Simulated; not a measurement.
# OTi, r2SCAN: a self-consistent calculation at fixed positions

Program: an electronic-structure code (development build), plane waves with its own PAW datasets. The system is an isolated atom, molecule or cluster in a periodic box.

## Input

Lengths are in Å, energies in eV and positions fractional. Keys for the starting density, mixing and convergence are left out.

```yaml
crystal:
  lattice:
    - [11.698861, 0.0, 0.0]
    - [0.0, 13.742699, 0.0]
    - [0.0, 0.0, 11.180467]
  atoms:
    - { symbol: O, position: [0.440796, 0.662695, 0.331211] }
    - { symbol: Ti, position: [0.484347, 0.822154, 0.329687] }
kpoints:
  mp_grid: { grid: [1, 1, 1], shift: [0.0, 0.0, 0.0] }
magnetization:
  spin_polarized: false
scf:
  occupations: { method: fermi_dirac }
  lower_state_search: "off"
hamiltonian:
  pseudopotentials: { kind: paw }
  xc: r2scan
basis:
  ecutwfc: 500
```

## Result

- Free energy: -3065.0645 eV per cell, -1532.5323 eV per atom (its zero depends on the PAW datasets)
- Energy extrapolated to zero smearing: -3064.8932 eV per cell
- Valence electrons: 18
- k-points at the start of the run: 1
- Spin: not polarised

Electrons near each atom are the smooth valence density's integral over a sphere (radii in Å: O 0.95, Ti 1.40). The spheres may overlap, only waves up to 11 Å⁻¹ are summed, and the values aren't ionic charges.

| Atom | Electrons |
|---|---|
| O 1 | 5.31 |
| Ti 2 | 10.29 |

Long-wave Fourier components of the smooth valence density, as its integral over the cell times exp(-iG·r), in electrons:

| h k l | d, Å | Re | Im |
|---|---|---|---|
| 0 1 0 | 13.743 | 1.47 | 15.5 |
| 1 0 0 | 11.699 | -16.9 | -3.41 |
| 0 0 1 | 11.181 | -8.35 | -15.1 |
| 1 1 0 | 8.908 | 1.32 | -13.8 |
| 1 -1 0 | 8.908 | -4.47 | 15.3 |
| 0 1 1 | 8.673 | 12.4 | -8.42 |
| 0 1 -1 | 8.673 | -13.7 | -5.99 |
| 1 0 1 | 8.083 | 4.96 | 15.8 |
| 1 0 -1 | 8.083 | 10.7 | -12.6 |
| 1 1 1 | 6.967 | -12.3 | 5.29 |
| 1 1 -1 | 6.967 | 11.0 | 7.56 |
| 1 -1 1 | 6.967 | 14.9 | -3.35 |
| 1 -1 -1 | 6.967 | -10.8 | -10.9 |
| 0 2 0 | 6.871 | -9.17 | 2.61 |

A later search on this cell and these settings reached a state 41 meV per atom lower, so the state above isn't the ground state.
